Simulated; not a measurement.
# Br8Zn2Rb2, r2SCAN: a self-consistent calculation at fixed positions

Program: an electronic-structure code (development build), plane waves with its own PAW datasets. The cell is a known structure type with other elements put in, at an estimated volume. It was generated, and needn't be a real material.

## Input

Lengths are in Å, energies in eV and positions fractional. Keys for the starting density, mixing and convergence are left out.

```yaml
crystal:
  lattice:
    - [6.408011, 0.0, 6.327519]
    - [0.0, 6.190314, 0.0]
    - [-3.851732, 0.0, 6.327519]
  atoms:
    - { symbol: Br, position: [0.1183, 0.9835, 0.26] }
    - { symbol: Br, position: [0.3817, 0.4835, 0.24] }
    - { symbol: Br, position: [0.8817, 0.0165, 0.74] }
    - { symbol: Br, position: [0.6183, 0.5165, 0.76] }
    - { symbol: Br, position: [0.1691, 0.2949, 0.8728] }
    - { symbol: Br, position: [0.3309, 0.7949, 0.6272] }
    - { symbol: Br, position: [0.8309, 0.7051, 0.1272] }
    - { symbol: Br, position: [0.6691, 0.2051, 0.3728] }
    - { symbol: Zn, position: [0.0, 0.0, 0.0] }
    - { symbol: Zn, position: [0.5, 0.5, 0.5] }
    - { symbol: Rb, position: [0.0, 0.5, 0.5] }
    - { symbol: Rb, position: [0.5, 0.0, 0.0] }
kpoints:
  mp_grid: { grid: [2, 3, 3], shift: [0.0, 0.5, 0.0] }
magnetization:
  spin_polarized: false
scf:
  occupations: { method: fermi_dirac, width: 0.0625 }
  lower_state_search: "off"
hamiltonian:
  pseudopotentials: { kind: paw }
  xc: r2scan
basis:
  ecutwfc: 500
```

## Result

- Free energy: -35562.0385 eV per cell, -2963.5032 eV per atom (its zero depends on the PAW datasets)
- Energy extrapolated to zero smearing: -35561.9438 eV per cell
- Valence electrons: 98
- k-points at the start of the run: 8
- Spin: not polarised

Electrons near each atom are the smooth valence density's integral over a sphere (radii in Å: Br 1.40, Zn 1.40, Rb 1.40). The spheres may overlap, only waves up to 11 Å⁻¹ are summed, and the values aren't ionic charges.

| Atom | Electrons |
|---|---|
| Br 1 | 6.07 |
| Br 2 | 6.07 |
| Br 3 | 6.07 |
| Br 4 | 6.07 |
| Br 5 | 6.03 |
| Br 6 | 6.03 |
| Br 7 | 6.03 |
| Br 8 | 6.03 |
| Zn 9 | 11.25 |
| Zn 10 | 11.25 |
| Rb 11 | 7.46 |
| Rb 12 | 7.46 |

Long-wave Fourier components of the smooth valence density, as its integral over the cell times exp(-iG·r), in electrons:

| h k l | d, Å | Re | Im |
|---|---|---|---|
| 1 0 1 | 6.327 | 12.6 | 0.00 |
| 1 1 0 | 5.056 | 19.7 | 0.00 |
| 1 -1 0 | 5.056 | 19.7 | 0.00 |
| 1 0 -1 | 5.028 | 14.6 | 0.00 |
| 0 1 1 | 4.696 | 27.3 | 0.00 |
| 0 1 -1 | 4.696 | 27.3 | 0.00 |
| 1 1 1 | 4.425 | -3.31 | 0.00 |
| 1 -1 1 | 4.425 | 3.31 | 0.00 |
| 2 0 0 | 4.382 | 23.2 | 0.00 |
| 1 1 -1 | 3.903 | -16.9 | 0.00 |
| 1 -1 -1 | 3.903 | 16.9 | 0.00 |
| 0 0 2 | 3.604 | 12.7 | 0.00 |
| 2 1 0 | 3.576 | -10.9 | 0.00 |
| 2 -1 0 | 3.576 | 10.9 | 0.00 |

This state isn't known to be the ground state.
